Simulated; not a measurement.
# Cs2Pr2Zn2Te6, a composed functional: a self-consistent calculation at fixed positions

Program: an electronic-structure code (development build), plane waves with its own PAW datasets. The cell is a slab in vacuum. It was generated, and needn't be a real material.

## Input

Lengths are in Å, energies in eV and positions fractional. Keys for the starting density, mixing and convergence are left out.

```yaml
crystal:
  lattice:
    - [12.776372, 0.0, 0.0]
    - [1.065177, 8.256857, 0.0]
    - [0.0, 0.0, 20.57660674]
  atoms:
    - { symbol: Cs, position: [0.276032, 0.542055, 0.45144476] }
    - { symbol: Cs, position: [0.770681, 0.526618, 0.45178618] }
    - { symbol: Pr, position: [0.084078, 0.103108, 0.54590592] }
    - { symbol: Pr, position: [0.529545, 0.030717, 0.45132169] }
    - { symbol: Zn, position: [0.365488, 0.21358, 0.58690954] }
    - { symbol: Zn, position: [0.813675, 0.996525, 0.50307676] }
    - { symbol: Te, position: [0.076247, 0.25038, 0.41309046] }
    - { symbol: Te, position: [0.655211, 0.849818, 0.56477605] }
    - { symbol: Te, position: [0.983764, 0.802439, 0.48479551] }
    - { symbol: Te, position: [0.518263, 0.353731, 0.5332257] }
    - { symbol: Te, position: [0.314672, 0.953757, 0.5068357] }
    - { symbol: Te, position: [0.857228, 0.247198, 0.58420662] }
kpoints:
  mp_grid: { grid: [2, 2, 1], shift: [0.5, 0.0, 0.0] }
magnetization:
  spin_polarized: false
scf:
  occupations: { method: gaussian, width: 0.0187 }
  lower_state_search: "off"
hamiltonian:
  pseudopotentials: { kind: paw }
  xc: { exchange: rpw86, correlation: vwn5 }
efield:
  axis: 3
  dipole_correction: true
basis:
  ecutwfc: 420
```

## Result

- Free energy: -75022.7816 eV per cell, -6251.8985 eV per atom (its zero depends on the PAW datasets)
- Energy extrapolated to zero smearing: -75022.7695 eV per cell
- Valence electrons: 164
- k-points at the start of the run: 2
- Spin: not polarised

Electrons near each atom are the smooth valence density's integral over a sphere (radii in Å: Cs 1.40, Pr 1.40, Zn 1.40, Te 1.40). The spheres may overlap, only waves up to 11 Å⁻¹ are summed, and the values aren't ionic charges.

| Atom | Electrons |
|---|---|
| Cs 1 | 6.66 |
| Cs 2 | 6.67 |
| Pr 3 | 10.37 |
| Pr 4 | 10.41 |
| Zn 5 | 10.99 |
| Zn 6 | 11.11 |
| Te 7 | 14.08 |
| Te 8 | 14.06 |
| Te 9 | 14.14 |
| Te 10 | 14.13 |
| Te 11 | 14.16 |
| Te 12 | 14.09 |

Long-wave Fourier components of the smooth valence density, as the integral over the cell of the density times exp(-iG·r), in electrons:

| h k l | d, Å | Re | Im |
|---|---|---|---|
| 0 0 1 | 20.577 | -152 | 9.64 |
| 1 0 0 | 12.671 | 4.03 | 5.12 |
| 1 0 1 | 10.790 | -10.8 | -13.1 |
| 1 0 -1 | 10.790 | 5.23 | 3.49 |
| 0 0 2 | 10.288 | 119 | -16.8 |
| 0 1 0 | 8.257 | 38.0 | -27.7 |
| 1 0 2 | 7.987 | 13.0 | 18.0 |
| 1 0 -2 | 7.987 | -13.5 | -10.2 |
| 0 1 1 | 7.663 | -30.1 | 29.0 |
| 0 1 -1 | 7.663 | -42.9 | 15.3 |
| 1 1 0 | 7.362 | -8.74 | -1.91 |
| 1 1 1 | 6.932 | 4.85 | 3.64 |
| 1 1 -1 | 6.932 | 8.41 | -4.55 |
| 0 0 3 | 6.859 | -75.7 | 19.8 |

This state isn't known to be the ground state. Spin polarisation was switched off, and a magnetic state may lie much lower.
